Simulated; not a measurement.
# LaCo2Si2, r2SCAN: a self-consistent calculation at fixed positions

Program: an electronic-structure code (development build), plane waves with its own PAW datasets. The cell is a known structure type with other elements put in, at an estimated volume. It was generated, and needn't be a real material.

## Input

Lengths are in Å, energies in eV and positions fractional. Keys for the starting density, mixing and convergence are left out.

```yaml
crystal:
  lattice:
    - [0.0, 3.886139, 0.0]
    - [3.886139, 0.0, 0.0]
    - [1.94307, 1.94307, -5.489416]
  atoms:
    - { symbol: La, position: [0.0, 0.0, 0.0] }
    - { symbol: Co, position: [0.75, 0.25, 0.5] }
    - { symbol: Co, position: [0.25, 0.75, 0.5] }
    - { symbol: Si, position: [0.375, 0.375, 0.25] }
    - { symbol: Si, position: [0.625, 0.625, 0.75] }
kpoints:
  mp_grid: { grid: [5, 5, 4], shift: [0.5, 0.5, 0.0] }
magnetization:
  spin_polarized: false
scf:
  occupations: { method: fermi_dirac }
  lower_state_search: "off"
hamiltonian:
  pseudopotentials: { kind: paw }
  xc: r2scan
basis:
  ecutwfc: 500
```

## Result

- Free energy: -17808.5249 eV per cell, -3561.7050 eV per atom (its zero depends on the PAW datasets)
- Energy extrapolated to zero smearing: -17808.4737 eV per cell
- Valence electrons: 53
- k-points at the start of the run: 33
- Spin: not polarised

Electrons near each atom are the smooth valence density's integral over a sphere (radii in Å: La 1.40, Co 1.39, Si 1.40). The spheres may overlap, only waves up to 11 Å⁻¹ are summed, and the values aren't ionic charges.

| Atom | Electrons |
|---|---|
| La 1 | 8.23 |
| Co 2 | 16.85 |
| Co 3 | 16.85 |
| Si 4 | 3.60 |
| Si 5 | 3.60 |

Long-wave Fourier components of the smooth valence density, as its integral over the cell times exp(-iG·r), in electrons:

| h k l | d, Å | Re | Im |
|---|---|---|---|
| 0 0 1 | 5.489 | -23.1 | 0.00 |
| 0 1 0 | 3.663 | 2.98 | 0.00 |
| 0 1 1 | 3.663 | 2.98 | 0.00 |
| 1 0 0 | 3.663 | 2.98 | 0.00 |
| 1 0 1 | 3.663 | 2.98 | 0.00 |
| 1 -1 0 | 2.748 | -19.1 | 0.00 |
| 1 1 1 | 2.748 | -19.1 | 0.00 |
| 0 0 2 | 2.745 | 25.6 | 0.00 |
| 0 1 2 | 2.664 | 4.19 | 0.00 |
| 1 0 2 | 2.664 | 4.19 | 0.00 |
| 1 0 -1 | 2.664 | 4.19 | 0.00 |
| 0 1 -1 | 2.664 | 4.19 | 0.00 |
| 1 1 2 | 2.457 | 25.0 | 0.00 |
| 1 -1 1 | 2.457 | 25.0 | 0.00 |

This state isn't known to be the ground state.
